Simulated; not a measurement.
# PdHgBr6Cs2, PBE: a self-consistent calculation at fixed positions

Program: an electronic-structure code (development build), plane waves with its own PAW datasets. The cell is a known structure type with other elements put in, then strained and with its atoms displaced. It was generated, and needn't be a real material.

## Input

Lengths are in Å, energies in eV and positions fractional. Keys for the starting density, mixing and convergence are left out.

```yaml
crystal:
  lattice:
    - [-0.1851, 7.943881, -0.037329]
    - [7.436604, -0.1851, 0.076103]
    - [3.570077, 3.906699, -5.462395]
  atoms:
    - { symbol: Pd, position: [0.008024, 0.01115, 0.996382] }
    - { symbol: Hg, position: [0.48146, 0.486117, 0.013643] }
    - { symbol: Br, position: [0.292977, 0.282536, 0.419207] }
    - { symbol: Br, position: [0.682574, 0.690122, 0.60771] }
    - { symbol: Cs, position: [0.748755, 0.245925, 0.510524] }
    - { symbol: Cs, position: [0.254643, 0.749431, 0.459695] }
    - { symbol: Br, position: [0.216204, 0.240691, 0.983479] }
    - { symbol: Br, position: [0.220779, 0.771867, 0.017919] }
    - { symbol: Br, position: [0.77697, 0.783584, 0.009683] }
    - { symbol: Br, position: [0.761141, 0.153353, 0.044429] }
kpoints:
  mp_grid: { grid: [3, 3, 4], shift: [0.0, 0.0, 0.0] }
magnetization:
  spin_polarized: false
scf:
  occupations: { method: fermi_dirac }
  lower_state_search: "off"
hamiltonian:
  pseudopotentials: { kind: paw }
  xc: pbe
basis:
  ecutwfc: 420
```

## Result

- Free energy: -48834.5916 eV per cell, -4883.4592 eV per atom (its zero depends on the PAW datasets)
- Energy extrapolated to zero smearing: -48834.5915 eV per cell
- Valence electrons: 98
- k-points at the start of the run: 19
- Spin: not polarised

Electrons near each atom are the smooth valence density's integral over a sphere (radii in Å: Pd 1.40, Hg 1.40, Br 1.40, Cs 1.40). The spheres may overlap, only waves up to 11 Å⁻¹ are summed, and the values aren't ionic charges.

| Atom | Electrons |
|---|---|
| Pd 1 | 17.70 |
| Hg 2 | 18.96 |
| Br 3 | 6.33 |
| Br 4 | 6.33 |
| Cs 5 | 6.68 |
| Cs 6 | 6.69 |
| Br 7 | 6.29 |
| Br 8 | 6.12 |
| Br 9 | 6.19 |
| Br 10 | 6.31 |

Long-wave Fourier components of the smooth valence density, as its integral over the cell times exp(-iG·r), in electrons:

| h k l | d, Å | Re | Im |
|---|---|---|---|
| 1 0 1 | 6.456 | -0.69 | -1.35 |
| 1 0 0 | 6.401 | -1.93 | -3.04 |
| 0 1 0 | 6.208 | 0.97 | -2.02 |
| 0 1 1 | 6.093 | 2.72 | -0.57 |
| 1 -1 0 | 5.559 | 32.4 | 3.78 |
| 0 0 1 | 5.481 | 32.9 | -3.36 |
| 1 1 1 | 5.298 | 31.3 | 1.43 |
| 2 0 1 | 3.968 | 30.4 | 2.53 |
| 1 -1 1 | 3.945 | 32.1 | 4.61 |
| 1 -1 -1 | 3.862 | 31.0 | 0.57 |
| 1 1 0 | 3.825 | 30.0 | 2.98 |
| 1 1 2 | 3.794 | 30.2 | 0.33 |
| 0 2 1 | 3.715 | 30.3 | 0.72 |
| 2 -1 1 | 3.414 | -3.46 | 0.95 |

This state isn't known to be the ground state.
